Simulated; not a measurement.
# N2Si2Tb2Ti2Ge2Dy2, r2SCAN: a self-consistent calculation at fixed positions

Program: an electronic-structure code (development build), plane waves with its own PAW datasets. The cell is a stack of two films. It was generated, and needn't be a real material.

## Input

Lengths are in Å, energies in eV and positions fractional. Keys for the starting density, mixing and convergence are left out.

```yaml
crystal:
  lattice:
    - [4.070744, -0.004712, 0.035275]
    - [0.004712, -4.065901, 0.01686]
    - [0.140312, -0.067062, 16.141844]
  atoms:
    - { symbol: "N", position: [0.524483, 0.497918, 0.221484] }
    - { symbol: "N", position: [0.903972, 0.017694, 0.22247] }
    - { symbol: Si, position: [0.482287, 0.951907, 0.326961] }
    - { symbol: Si, position: [0.981396, 0.535329, 0.124166] }
    - { symbol: Tb, position: [0.484568, 0.017018, 0.069479] }
    - { symbol: Tb, position: [0.000588, 0.491499, 0.373952] }
    - { symbol: Ti, position: [0.513622, 0.511301, 0.717046] }
    - { symbol: Ti, position: [0.003679, 0.010784, 0.714577] }
    - { symbol: Ge, position: [0.511887, 0.985115, 0.867285] }
    - { symbol: Ge, position: [0.029998, 0.534943, 0.592085] }
    - { symbol: Dy, position: [0.493845, 0.074223, 0.523322] }
    - { symbol: Dy, position: [0.028055, 0.522853, 0.892576] }
kpoints:
  mp_grid: { grid: [5, 5, 2], shift: [0.0, 0.5, 0.0] }
magnetization:
  spin_polarized: false
scf:
  occupations: { method: fermi_dirac }
hamiltonian:
  pseudopotentials: { kind: paw }
  xc: r2scan
basis:
  ecutwfc: 500
```

## Result

- Free energy: -56789.2603 eV per cell, -4732.4384 eV per atom (its zero depends on the PAW datasets)
- Energy extrapolated to zero smearing: -56788.7186 eV per cell
- Valence electrons: 148
- k-points at the start of the run: 26
- Spin: not polarised

Electrons near each atom are the smooth valence density's integral over a sphere (radii in Å: N 1.02, Si 1.40, Tb 1.40, Ti 1.40, Ge 1.40, Dy 1.40). The spheres may overlap, only waves up to 11 Å⁻¹ are summed, and the values aren't ionic charges.

| Atom | Electrons |
|---|---|
| N 1 | 4.31 |
| N 2 | 4.33 |
| Si 3 | 3.01 |
| Si 4 | 2.94 |
| Tb 5 | 16.73 |
| Tb 6 | 16.74 |
| Ti 7 | 10.64 |
| Ti 8 | 10.64 |
| Ge 9 | 13.02 |
| Ge 10 | 13.03 |
| Dy 11 | 17.77 |
| Dy 12 | 17.82 |

Long-wave Fourier components of the smooth valence density, as its integral over the cell times exp(-iG·r), in electrons:

| h k l | d, Å | Re | Im |
|---|---|---|---|
| 0 0 1 | 16.140 | -4.93 | 18.9 |
| 0 0 2 | 8.070 | 5.68 | 4.71 |
| 0 0 3 | 5.380 | -6.69 | 5.70 |
| 1 0 0 | 4.070 | -0.99 | -2.49 |
| 0 1 0 | 4.066 | -1.29 | -2.74 |
| 0 0 4 | 4.035 | -21.5 | -9.80 |
| 1 0 1 | 3.963 | -6.89 | 2.06 |
| 0 1 1 | 3.950 | 8.44 | 4.73 |
| 0 1 -1 | 3.935 | 15.1 | 7.39 |
| 1 0 -1 | 3.931 | -14.6 | -1.35 |
| 1 0 2 | 3.660 | -12.1 | 12.0 |
| 0 1 2 | 3.643 | 8.32 | -23.2 |
| 0 1 -2 | 3.619 | 14.9 | 12.1 |
| 1 0 -2 | 3.609 | -12.4 | -23.2 |

This state isn't known to be the ground state.
